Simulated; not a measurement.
# Ca4Au4Pb2, r2SCAN: a self-consistent calculation at fixed positions

Program: an electronic-structure code (development build), plane waves with its own PAW datasets. The cell is strained, with displaced atoms. It was generated, and needn't be a real material.

## Input

Lengths are in Å, energies in eV and positions fractional. Keys for the starting density, mixing and convergence are left out.

```yaml
crystal:
  lattice:
    - [8.343529, 0.247313, -0.015773]
    - [0.247313, 8.134967, -0.040228]
    - [-0.007507, -0.019145, 3.882509]
  atoms:
    - { symbol: Ca, position: [0.184301, 0.693199, 0.510042] }
    - { symbol: Ca, position: [0.354325, 0.190401, 0.504312] }
    - { symbol: Ca, position: [0.792202, 0.342158, 0.444251] }
    - { symbol: Ca, position: [0.688342, 0.822052, 0.482641] }
    - { symbol: Au, position: [0.636601, 0.095445, 0.967396] }
    - { symbol: Au, position: [0.864571, 0.640142, 0.038157] }
    - { symbol: Au, position: [0.360743, 0.876203, 0.941499] }
    - { symbol: Au, position: [0.101015, 0.380527, 0.976475] }
    - { symbol: Pb, position: [0.01873, 0.947083, 0.951573] }
    - { symbol: Pb, position: [0.540229, 0.490703, 0.903424] }
kpoints:
  mp_grid: { grid: [2, 3, 5], shift: [0.5, 0.0, 0.5] }
magnetization:
  spin_polarized: false
scf:
  occupations: { method: fermi_dirac }
  lower_state_search: "off"
hamiltonian:
  pseudopotentials: { kind: paw }
  xc: r2scan
basis:
  ecutwfc: 500
```

## Result

- Free energy: -83788.6903 eV per cell, -8378.8690 eV per atom (its zero depends on the PAW datasets)
- Energy extrapolated to zero smearing: -83788.6393 eV per cell
- Valence electrons: 144
- k-points at the start of the run: 15
- Spin: not polarised

Electrons near each atom are the smooth valence density's integral over a sphere (radii in Å: Ca 1.40, Au 1.40, Pb 1.40). The spheres may overlap, only waves up to 11 Å⁻¹ are summed, and the values aren't ionic charges.

| Atom | Electrons |
|---|---|
| Ca 1 | 8.47 |
| Ca 2 | 8.36 |
| Ca 3 | 8.44 |
| Ca 4 | 8.51 |
| Au 5 | 17.87 |
| Au 6 | 17.95 |
| Au 7 | 17.88 |
| Au 8 | 17.81 |
| Pb 9 | 12.07 |
| Pb 10 | 12.08 |

Long-wave Fourier components of the smooth valence density, as its integral over the cell times exp(-iG·r), in electrons:

| h k l | d, Å | Re | Im |
|---|---|---|---|
| 1 0 0 | 8.332 | 0.41 | 6.00 |
| 0 1 0 | 8.124 | 1.50 | 8.05 |
| 1 1 0 | 5.999 | -15.6 | 1.15 |
| 1 -1 0 | 5.650 | -17.6 | -9.79 |
| 2 0 0 | 4.166 | -1.64 | -6.50 |
| 0 2 0 | 4.062 | 3.77 | 10.9 |
| 0 0 1 | 3.882 | 45.2 | 12.5 |
| 2 1 0 | 3.801 | -22.3 | -2.61 |
| 1 2 0 | 3.741 | 16.9 | 11.5 |
| 2 -1 0 | 3.620 | 16.1 | 6.30 |
| 1 -2 0 | 3.568 | -24.7 | -2.25 |
| 1 0 -1 | 3.524 | -1.48 | 10.1 |
| 0 1 -1 | 3.516 | 2.84 | -0.70 |
| 1 0 1 | 3.514 | 13.5 | -5.62 |

This state isn't known to be the ground state.
